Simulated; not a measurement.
# AuLu, LDA: a self-consistent calculation at fixed positions

Program: an electronic-structure code (development build), plane waves with its own PAW datasets. The cell matches entry 1510226 of the Crystallography Open Database, at 0.973 times its volume per atom.

## Input

Lengths are in Å, energies in eV and positions fractional. Keys for the starting density, mixing and convergence are left out.

```yaml
crystal:
  lattice:
    - [3.463247, 0.0, 0.0]
    - [0.0, 3.463247, 0.0]
    - [0.0, 0.0, 3.463247]
  atoms:
    - { symbol: Au, position: [0.0, 0.0, 0.0] }
    - { symbol: Lu, position: [0.5, 0.5, 0.5] }
kpoints:
  mp_grid: { grid: [5, 5, 5], shift: [0.0, 0.0, 0.0] }
magnetization:
  spin_polarized: false
scf:
  occupations: { method: fermi_dirac }
  lower_state_search: "off"
hamiltonian:
  pseudopotentials: { kind: paw }
  xc: lda
basis:
  ecutwfc: 420
```

## Result

- Free energy: -27359.7705 eV per cell, -13679.8852 eV per atom (its zero depends on the PAW datasets)
- Energy extrapolated to zero smearing: -27359.7568 eV per cell
- Valence electrons: 44
- k-points at the start of the run: 10
- Spin: not polarised

Electrons near each atom are the smooth valence density's integral over a sphere (radii in Å: Au 1.40, Lu 1.40). The spheres may overlap, only waves up to 11 Å⁻¹ are summed, and the values aren't ionic charges.

| Atom | Electrons |
|---|---|
| Au 1 | 17.97 |
| Lu 2 | 22.92 |

Long-wave Fourier components of the smooth valence density, as its integral over the cell times exp(-iG·r), in electrons:

| h k l | d, Å | Re | Im |
|---|---|---|---|
| 0 0 1 | 3.463 | -5.39 | 0.00 |
| 0 1 0 | 3.463 | -5.39 | 0.00 |
| 1 0 0 | 3.463 | -5.39 | 0.00 |
| 0 1 1 | 2.449 | 24.4 | 0.00 |
| 0 1 -1 | 2.449 | 24.4 | 0.00 |
| 1 0 1 | 2.449 | 24.4 | 0.00 |
| 1 0 -1 | 2.449 | 24.4 | 0.00 |
| 1 1 0 | 2.449 | 24.4 | 0.00 |
| 1 -1 0 | 2.449 | 24.4 | 0.00 |
| 1 1 1 | 2.000 | -5.68 | 0.00 |
| 1 1 -1 | 2.000 | -5.68 | 0.00 |
| 1 -1 1 | 2.000 | -5.68 | 0.00 |
| 1 -1 -1 | 2.000 | -5.68 | 0.00 |
| 0 0 2 | 1.732 | 15.9 | 0.00 |

This state isn't known to be the ground state.
